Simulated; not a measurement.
# Rh3Pa, PBE with spin-orbit coupling: a self-consistent calculation at fixed positions

Program: an electronic-structure code (development build), plane waves with its own PAW datasets. The cell matches entry 1523566 of the Crystallography Open Database, at 0.979 times its volume per atom.

## Input

Lengths are in Å, energies in eV and positions fractional. Keys for the starting density, mixing and convergence are left out.

```yaml
crystal:
  lattice:
    - [4.008702, 0.0, 0.0]
    - [0.0, 4.008702, 0.0]
    - [0.0, 0.0, 4.008702]
  atoms:
    - { symbol: Rh, position: [0.0, 0.5, 0.5] }
    - { symbol: Rh, position: [0.5, 0.0, 0.5] }
    - { symbol: Rh, position: [0.5, 0.5, 0.0] }
    - { symbol: Pa, position: [0.0, 0.0, 0.0] }
kpoints:
  mp_grid: { grid: [5, 5, 5], shift: [0.5, 0.5, 0.5] }
magnetization:
  noncollinear: true
  spin_orbit: true
scf:
  occupations: { method: fermi_dirac }
hamiltonian:
  pseudopotentials: { kind: paw_fr }
  xc: pbe
basis:
  ecutwfc: 420
```

## Result

- Free energy: -32944.4703 eV per cell, -8236.1176 eV per atom (its zero depends on the PAW datasets)
- Energy extrapolated to zero smearing: -32944.4138 eV per cell
- Valence electrons: 64
- k-points at the start of the run: 10
- Spin: spinor wavefunctions, with every site's spin moment under 0.01 μB

Electrons near each atom are the smooth valence density's integral over a sphere (radii in Å: Rh 1.40, Pa 1.40). The spheres may overlap, only waves up to 11 Å⁻¹ are summed, and the values aren't ionic charges.

| Atom | Electrons |
|---|---|
| Rh 1 | 16.47 |
| Rh 2 | 16.47 |
| Rh 3 | 16.47 |
| Pa 4 | 9.99 |

Long-wave Fourier components of the smooth valence density, as its integral over the cell times exp(-iG·r), in electrons:

| h k l | d, Å | Re | Im |
|---|---|---|---|
| 0 0 1 | 4.009 | -5.85 | 0.00 |
| 0 1 0 | 4.009 | -5.85 | 0.00 |
| 1 0 0 | 4.009 | -5.85 | 0.00 |
| 0 1 1 | 2.835 | -5.99 | 0.00 |
| 0 1 -1 | 2.835 | -5.99 | 0.00 |
| 1 0 1 | 2.835 | -5.99 | 0.00 |
| 1 0 -1 | 2.835 | -5.99 | 0.00 |
| 1 1 0 | 2.835 | -5.99 | 0.00 |
| 1 -1 0 | 2.835 | -5.99 | 0.00 |
| 1 1 1 | 2.314 | 27.0 | 0.00 |
| 1 1 -1 | 2.314 | 27.0 | 0.00 |
| 1 -1 1 | 2.314 | 27.0 | 0.00 |
| 1 -1 -1 | 2.314 | 27.0 | 0.00 |
| 0 0 2 | 2.004 | 21.6 | 0.00 |

This state isn't known to be the ground state.
